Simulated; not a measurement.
# SBeBr4, PBE: a self-consistent calculation at fixed positions

Program: an electronic-structure code (development build), plane waves with its own PAW datasets. The cell is a known structure type with other elements put in, at an estimated volume. It was generated, and needn't be a real material.

## Input

Lengths are in Å, energies in eV and positions fractional. Keys for the starting density, mixing and convergence are left out.

```yaml
crystal:
  lattice:
    - [0.0, 6.265939, 0.0]
    - [6.265939, 0.0, 0.0]
    - [3.13297, 3.13297, -4.814586]
  atoms:
    - { symbol: S, position: [0.0, 0.0, 0.0] }
    - { symbol: Be, position: [0.75, 0.25, 0.5] }
    - { symbol: Br, position: [0.364, 0.002, 0.74] }
    - { symbol: Br, position: [0.998, 0.104, 0.26] }
    - { symbol: Br, position: [0.896, 0.258, 0.74] }
    - { symbol: Br, position: [0.742, 0.636, 0.26] }
kpoints:
  mp_grid: { grid: [4, 4, 4], shift: [0.0, 0.0, 0.0] }
magnetization:
  spin_polarized: false
scf:
  occupations: { method: fermi_dirac }
  lower_state_search: "off"
hamiltonian:
  pseudopotentials: { kind: paw }
  xc: pbe
basis:
  ecutwfc: 420
```

## Result

- Free energy: -12122.3027 eV per cell, -2020.3838 eV per atom (its zero depends on the PAW datasets)
- Energy extrapolated to zero smearing: -12122.2473 eV per cell
- Valence electrons: 36
- k-points at the start of the run: 14
- Spin: not polarised

Electrons near each atom are the smooth valence density's integral over a sphere (radii in Å: S 1.32, Be 1.31, Br 1.40). The spheres may overlap, only waves up to 11 Å⁻¹ are summed, and the values aren't ionic charges.

| Atom | Electrons |
|---|---|
| S 1 | 6.26 |
| Be 2 | 2.27 |
| Br 3 | 6.39 |
| Br 4 | 6.39 |
| Br 5 | 6.39 |
| Br 6 | 6.39 |

Long-wave Fourier components of the smooth valence density, as its integral over the cell times exp(-iG·r), in electrons:

| h k l | d, Å | Re | Im |
|---|---|---|---|
| 0 1 0 | 5.252 | 10.1 | -5.76 |
| 0 1 1 | 5.252 | 10.1 | 5.76 |
| 1 0 0 | 5.252 | 10.1 | 5.76 |
| 1 0 1 | 5.252 | 10.1 | -5.76 |
| 0 0 1 | 4.815 | 1.76 | 0.00 |
| 1 1 1 | 4.431 | 4.17 | 0.00 |
| 1 -1 0 | 4.431 | 4.17 | 0.00 |
| 1 1 0 | 3.260 | 3.42 | -9.30 |
| 1 -1 1 | 3.260 | 3.42 | -9.30 |
| 1 -1 -1 | 3.260 | 3.42 | 9.30 |
| 1 1 2 | 3.260 | 3.42 | 9.30 |
| 0 2 1 | 3.133 | -2.93 | 0.00 |
| 2 0 1 | 3.133 | -2.93 | 0.00 |
| 0 1 -1 | 2.857 | -0.83 | -1.52 |

This state isn't known to be the ground state.
